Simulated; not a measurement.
# HfF6Rb2Te, PBE: a self-consistent calculation at fixed positions

Program: an electronic-structure code (development build), plane waves with its own PAW datasets. The cell is a crystal's, with a point defect. It was generated, and needn't be a real material.

## Input

Lengths are in Å, energies in eV and positions fractional. Keys for the starting density, mixing and convergence are left out.

```yaml
crystal:
  lattice:
    - [6.509002, 0.03107, -0.015167]
    - [-3.227594, 5.710374, -0.008233]
    - [-0.011906, -0.014337, 5.328484]
  atoms:
    - { symbol: Hf, position: [0.040006, 0.013308, 0.976002] }
    - { symbol: F, position: [0.196459, 0.854267, 0.193412] }
    - { symbol: F, position: [0.186724, 0.337686, 0.205061] }
    - { symbol: F, position: [0.629112, 0.831347, 0.208466] }
    - { symbol: F, position: [0.829936, 0.195575, 0.816584] }
    - { symbol: F, position: [0.309909, 0.178113, 0.785732] }
    - { symbol: F, position: [0.830323, 0.672006, 0.773235] }
    - { symbol: Rb, position: [0.296871, 0.645424, 0.6987] }
    - { symbol: Rb, position: [0.636498, 0.321364, 0.315974] }
    - { symbol: Te, position: [0.002803, 0.891979, 0.493055] }
kpoints:
  mp_grid: { grid: [3, 3, 4], shift: [0.5, 0.5, 0.0] }
magnetization:
  spin_polarized: false
scf:
  occupations: { method: cold, width: 0.2064 }
  lower_state_search: "off"
hamiltonian:
  pseudopotentials: { kind: paw }
  xc: pbe
basis:
  ecutwfc: 420
```

## Result

- Free energy: -34091.4170 eV per cell, -3409.1417 eV per atom (its zero depends on the PAW datasets)
- Energy extrapolated to zero smearing: -34091.4170 eV per cell
- Valence electrons: 102
- k-points at the start of the run: 19
- Spin: not polarised

Electrons near each atom are the smooth valence density's integral over a sphere (radii in Å: Hf 1.40, F 0.96, Rb 1.40, Te 1.40). The spheres may overlap, only waves up to 11 Å⁻¹ are summed, and the values aren't ionic charges.

| Atom | Electrons |
|---|---|
| Hf 1 | 24.24 |
| F 2 | 6.74 |
| F 3 | 6.66 |
| F 4 | 6.63 |
| F 5 | 6.64 |
| F 6 | 6.81 |
| F 7 | 6.74 |
| Rb 8 | 7.46 |
| Rb 9 | 7.45 |
| Te 10 | 14.43 |

Long-wave Fourier components of the smooth valence density, as its integral over the cell times exp(-iG·r), in electrons:

| h k l | d, Å | Re | Im |
|---|---|---|---|
| 0 1 0 | 5.726 | 31.5 | 4.81 |
| 1 0 0 | 5.682 | 32.8 | -9.22 |
| 1 -1 0 | 5.636 | 31.4 | -12.0 |
| 0 0 1 | 5.328 | 14.8 | 2.95 |
| 0 1 -1 | 3.911 | 12.8 | -9.43 |
| 1 0 -1 | 3.900 | 12.4 | -13.0 |
| 0 1 1 | 3.890 | 17.0 | -9.32 |
| 1 -1 -1 | 3.874 | 10.1 | 2.98 |
| 1 0 1 | 3.874 | 9.24 | 2.24 |
| 1 -1 1 | 3.869 | 15.0 | 8.79 |
| 1 1 0 | 3.306 | 22.9 | -0.48 |
| 1 -2 0 | 3.279 | 18.0 | -11.2 |
| 2 -1 0 | 3.254 | 22.6 | -16.6 |
| 0 2 0 | 2.863 | -1.91 | 7.80 |

This state isn't known to be the ground state.
